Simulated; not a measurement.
# O, a composed functional: a self-consistent calculation at fixed positions

Program: an electronic-structure code (development build), plane waves with its own PAW datasets. The system is an isolated atom, molecule or cluster in a periodic box.

## Input

Lengths are in Å, energies in eV and positions fractional. Keys for the starting density, mixing and convergence are left out.

```yaml
crystal:
  lattice:
    - [11.018305, 0.0, 0.0]
    - [0.0, 9.26725, 0.0]
    - [0.0, 0.0, 11.8065]
  atoms:
    - { symbol: O, position: [0.397873, 0.708798, 0.70954] }
kpoints:
  mp_grid: { grid: [1, 1, 1], shift: [0.0, 0.0, 0.0] }
magnetization:
  spin_polarized: false
scf:
  occupations: { method: fermi_dirac, width: 0.0607 }
  lower_state_search: "off"
hamiltonian:
  pseudopotentials: { kind: paw }
  xc: { exchange: { rpbe: 0.49, slater: 0.51 }, correlation: pbe }
basis:
  ecutwfc: 420
```

## Result

- Free energy: -550.4140 eV per cell, -550.4140 eV per atom (its zero depends on the PAW datasets)
- Energy extrapolated to zero smearing: -550.2981 eV per cell
- Valence electrons: 6
- k-points at the start of the run: 1
- Spin: not polarised

Electrons near each atom are the smooth valence density's integral over a sphere (radii in Å: O 0.95). The spheres may overlap, only waves up to 11 Å⁻¹ are summed, and the values aren't ionic charges.

| Atom | Electrons |
|---|---|
| O 1 | 5.00 |

Long-wave Fourier components of the smooth valence density, as its integral over the cell times exp(-iG·r), in electrons:

| h k l | d, Å | Re | Im |
|---|---|---|---|
| 0 0 1 | 11.806 | -1.47 | 5.66 |
| 1 0 0 | 11.018 | -4.67 | -3.49 |
| 0 1 0 | 9.267 | -1.47 | 5.56 |
| 1 0 1 | 8.055 | 4.44 | -3.55 |
| 1 0 -1 | 8.055 | -2.15 | 5.26 |
| 0 1 1 | 7.290 | -4.89 | -2.75 |
| 0 1 -1 | 7.290 | 5.61 | 0.03 |
| 1 1 0 | 7.092 | 4.38 | -3.47 |
| 1 -1 0 | 7.092 | -2.09 | 5.19 |
| 1 1 1 | 6.080 | 2.20 | 4.99 |
| 1 1 -1 | 6.080 | -4.36 | -3.28 |
| 1 -1 1 | 6.080 | -4.39 | -3.24 |
| 1 -1 -1 | 6.080 | 5.41 | 0.70 |
| 0 0 2 | 5.903 | -4.74 | -2.64 |

This state isn't known to be the ground state.
